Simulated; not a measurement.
# Te6Rb2Hf2Au2, a composed functional: a self-consistent calculation at fixed positions

Program: an electronic-structure code (development build), plane waves with its own PAW datasets. The cell is a known structure type with other elements put in, at an estimated volume, with no exact symmetry. It was generated, and needn't be a real material.

## Input

Lengths are in Å, energies in eV and positions fractional. Keys for the starting density, mixing and convergence are left out.

```yaml
crystal:
  lattice:
    - [9.10881719, 0.05411182, -0.10623945]
    - [0.02536032, 4.2304716, -0.12822888]
    - [-4.14930843, -0.33154662, 9.88533497]
  atoms:
    - { symbol: Te, position: [0.101793, 0.781613, 0.863992] }
    - { symbol: Te, position: [0.907964, 0.245554, 0.143228] }
    - { symbol: Rb, position: [0.73681, 0.252971, 0.709017] }
    - { symbol: Rb, position: [0.259423, 0.738344, 0.272878] }
    - { symbol: Te, position: [0.452976, 0.261169, 0.139737] }
    - { symbol: Te, position: [0.556135, 0.756753, 0.878341] }
    - { symbol: Hf, position: [0.689822, 0.745474, 0.160022] }
    - { symbol: Hf, position: [0.305453, 0.270229, 0.838345] }
    - { symbol: Te, position: [0.736209, 0.728049, 0.427517] }
    - { symbol: Te, position: [0.265147, 0.258815, 0.56472] }
    - { symbol: Au, position: [0.073397, 0.771144, 0.607924] }
    - { symbol: Au, position: [0.925723, 0.266949, 0.400152] }
kpoints:
  mp_grid: { grid: [2, 4, 2], shift: [0.0, 0.0, 0.5] }
magnetization:
  spin_polarized: false
scf:
  occupations: { method: cold, width: 0.0131 }
  lower_state_search: "off"
hamiltonian:
  pseudopotentials: { kind: paw }
  xc: { exchange: { rpbe: 0.59, b88: 0.41 }, correlation: pbesol }
basis:
  ecutwfc: 420
```

## Result

- Free energy: -106494.1925 eV per cell, -8874.5160 eV per atom (its zero depends on the PAW datasets)
- Energy extrapolated to zero smearing: -106494.1925 eV per cell
- Valence electrons: 204
- k-points at the start of the run: 8
- Spin: not polarised

Electrons near each atom are the smooth valence density's integral over a sphere (radii in Å: Te 1.40, Rb 1.40, Hf 1.40, Au 1.40). The spheres may overlap, only waves up to 11 Å⁻¹ are summed, and the values aren't ionic charges.

| Atom | Electrons |
|---|---|
| Te 1 | 14.25 |
| Te 2 | 14.22 |
| Rb 3 | 7.47 |
| Rb 4 | 7.48 |
| Te 5 | 14.27 |
| Te 6 | 14.28 |
| Hf 7 | 23.86 |
| Hf 8 | 23.80 |
| Te 9 | 14.24 |
| Te 10 | 14.18 |
| Au 11 | 17.86 |
| Au 12 | 17.89 |

Long-wave Fourier components of the smooth valence density, as its integral over the cell times exp(-iG·r), in electrons:

| h k l | d, Å | Re | Im |
|---|---|---|---|
| 0 0 1 | 9.822 | 6.82 | -1.62 |
| 1 0 0 | 8.357 | 6.86 | -0.12 |
| 1 0 -1 | 8.167 | -86.3 | -2.20 |
| 1 0 1 | 5.394 | 15.4 | 0.87 |
| 1 0 -2 | 5.242 | -3.70 | 1.09 |
| 0 0 2 | 4.911 | -12.3 | -0.75 |
| 2 0 -1 | 4.552 | -7.28 | -1.07 |
| 0 1 0 | 4.224 | -3.30 | -0.20 |
| 2 0 0 | 4.179 | -20.8 | -2.45 |
| 2 0 -2 | 4.084 | 18.2 | 1.81 |
| 0 1 -1 | 3.970 | -0.94 | -0.69 |
| 1 1 -1 | 3.812 | 22.1 | -1.50 |
| 0 1 1 | 3.797 | 4.32 | 6.29 |
| 1 -1 0 | 3.790 | 34.4 | -0.27 |

This state isn't known to be the ground state.
